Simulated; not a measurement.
# CrZnSb2O6, a composed functional: a self-consistent calculation at fixed positions

Program: an electronic-structure code (development build), plane waves with its own PAW datasets. The cell is a known structure type with other elements put in, at an estimated volume. It was generated, and needn't be a real material.

## Input

Lengths are in Å, energies in eV and positions fractional. Keys for the starting density, mixing and convergence are left out.

```yaml
crystal:
  lattice:
    - [0.0, 3.84091719, 3.84091719]
    - [3.84091719, 0.0, 3.84091719]
    - [3.84091719, 3.84091719, 0.0]
  atoms:
    - { symbol: Cr, position: [0.0, 0.0, 0.0], spin: -2.26 }
    - { symbol: Zn, position: [0.5, 0.5, 0.5] }
    - { symbol: Sb, position: [0.25, 0.25, 0.25] }
    - { symbol: Sb, position: [0.75, 0.75, 0.75] }
    - { symbol: O, position: [0.75, 0.25, 0.25] }
    - { symbol: O, position: [0.25, 0.75, 0.25] }
    - { symbol: O, position: [0.25, 0.75, 0.75] }
    - { symbol: O, position: [0.75, 0.25, 0.75] }
    - { symbol: O, position: [0.25, 0.25, 0.75] }
    - { symbol: O, position: [0.75, 0.75, 0.25] }
kpoints:
  mp_grid: { grid: [4, 4, 4], shift: [0.0, 0.0, 0.0] }
magnetization:
  spin_polarized: true
scf:
  occupations: { method: fermi_dirac }
  lower_state_search: "off"
hamiltonian:
  pseudopotentials: { kind: paw }
  xc:
    exchange: { pbe: { weight: 1.0, kappa: 0.469, mu: 0.2543 } }
    correlation: { pbe: 1.0 }
total_charge: -1
basis:
  ecutwfc: 420
```

## Result

- Free energy: -23094.2837 eV per cell, -2309.4284 eV per atom (its zero depends on the PAW datasets)
- Valence electrons: 93
- Spin: collinear
- Total spin moment of the cell: about -2.6 μB

Electrons near each atom are the smooth valence density's integral over a sphere (radii in Å: Cr 1.40, Zn 1.40, Sb 1.40, O 0.95). The spheres may overlap, only waves up to 11 Å⁻¹ are summed, and the values aren't ionic charges. The spin moments are the program's own, from other spheres that don't overlap.

| Atom | Electrons | Spin moment, μB |
|---|---|---|
| Cr 1 | 14.78 | -1.97 |
| Zn 2 | 12.95 | 0.01 |
| Sb 3 | 12.66 | -0.05 |
| Sb 4 | 12.66 | -0.05 |
| O 5 | 5.69 | 0.00 |
| O 6 | 5.69 | 0.00 |
| O 7 | 5.69 | 0.00 |
| O 8 | 5.69 | 0.00 |
| O 9 | 5.69 | 0.00 |
| O 10 | 5.69 | 0.00 |

Long-wave Fourier components of the smooth valence density, as its integral over the cell times exp(-iG·r), in electrons:

| h k l | d, Å | Re | Im |
|---|---|---|---|
| 0 0 1 | 4.435 | 1.36 | 0.00 |
| 0 1 0 | 4.435 | 1.36 | 0.00 |
| 1 0 0 | 4.435 | 1.36 | 0.00 |
| 1 1 1 | 4.435 | 1.36 | 0.00 |
| 0 1 1 | 3.841 | 9.53 | 0.00 |
| 1 0 1 | 3.841 | 9.53 | 0.00 |
| 1 1 0 | 3.841 | 9.53 | 0.00 |
| 0 1 -1 | 2.716 | 24.4 | 0.00 |
| 1 0 -1 | 2.716 | 24.4 | 0.00 |
| 1 1 2 | 2.716 | 24.4 | 0.00 |
| 1 2 1 | 2.716 | 24.4 | 0.00 |
| 1 -1 0 | 2.716 | 24.4 | 0.00 |
| 2 1 1 | 2.716 | 24.4 | 0.00 |
| 0 1 2 | 2.316 | 0.43 | 0.00 |

This state isn't known to be the ground state.
